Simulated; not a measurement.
# Rb3Cl3CoSmO3, r2SCAN: a self-consistent calculation at fixed positions

Program: an electronic-structure code (development build), plane waves with its own PAW datasets. The cell is a stack of two films. It was generated, and needn't be a real material.

## Input

Lengths are in Å, energies in eV and positions fractional. Keys for the starting density, mixing and convergence are left out.

```yaml
crystal:
  lattice:
    - [3.815736, 0.022898, -0.013716]
    - [0.022898, 3.795183, 0.009683]
    - [-0.057192, 0.040376, 15.90004]
  atoms:
    - { symbol: Rb, position: [0.299454, 0.298465, 0.176818] }
    - { symbol: Rb, position: [0.32978, 0.292216, 0.41954] }
    - { symbol: Rb, position: [0.309633, 0.253616, 0.654474] }
    - { symbol: Cl, position: [0.833547, 0.77248, 0.059684] }
    - { symbol: Cl, position: [0.823109, 0.777259, 0.299827] }
    - { symbol: Cl, position: [0.802271, 0.803063, 0.541006] }
    - { symbol: Co, position: [0.240159, 0.389142, 0.934943] }
    - { symbol: Sm, position: [0.760531, 0.863507, 0.815053] }
    - { symbol: O, position: [0.758058, 0.37805, 0.927696] }
    - { symbol: O, position: [0.278686, 0.870862, 0.936449] }
    - { symbol: O, position: [0.261156, 0.370045, 0.813375] }
kpoints:
  mp_grid: { grid: [5, 5, 2], shift: [0.0, 0.5, 0.0] }
magnetization:
  spin_polarized: false
scf:
  occupations: { method: fermi_dirac }
  lower_state_search: standard
hamiltonian:
  pseudopotentials: { kind: paw }
  xc: r2scan
basis:
  ecutwfc: 500
```

## Result

- Free energy: -28185.1376 eV per cell, -2562.2852 eV per atom (its zero depends on the PAW datasets)
- Energy extrapolated to zero smearing: -28184.9867 eV per cell
- Valence electrons: 99
- k-points at the start of the run: 26
- Spin: not polarised

Electrons near each atom are the smooth valence density's integral over a sphere (radii in Å: Rb 1.40, Cl 1.28, Co 1.39, Sm 1.40, O 0.95). The spheres may overlap, only waves up to 11 Å⁻¹ are summed, and the values aren't ionic charges.

| Atom | Electrons |
|---|---|
| Rb 1 | 7.48 |
| Rb 2 | 7.48 |
| Rb 3 | 7.53 |
| Cl 4 | 6.18 |
| Cl 5 | 6.25 |
| Cl 6 | 6.26 |
| Co 7 | 17.37 |
| Sm 8 | 13.61 |
| O 9 | 5.65 |
| O 10 | 5.62 |
| O 11 | 5.63 |

Long-wave Fourier components of the smooth valence density, as its integral over the cell times exp(-iG·r), in electrons:

| h k l | d, Å | Re | Im |
|---|---|---|---|
| 0 0 1 | 15.900 | 23.8 | 19.1 |
| 0 0 2 | 7.950 | 6.51 | 24.4 |
| 0 0 3 | 5.300 | -6.36 | 16.8 |
| 0 0 4 | 3.975 | -6.86 | 8.26 |
| 1 0 0 | 3.816 | 0.31 | -10.2 |
| 0 1 0 | 3.795 | -7.41 | -6.35 |
| 1 0 -1 | 3.716 | 1.04 | -6.53 |
| 1 0 1 | 3.704 | 4.85 | -8.40 |
| 0 1 1 | 3.696 | -6.62 | -2.31 |
| 0 1 -1 | 3.687 | -10.8 | -2.25 |
| 1 0 -2 | 3.450 | -2.09 | -7.46 |
| 0 1 2 | 3.432 | -5.75 | -8.62 |
| 1 0 2 | 3.430 | 4.87 | -6.98 |
| 0 1 -2 | 3.418 | -8.93 | 3.28 |

This state isn't known to be the ground state.
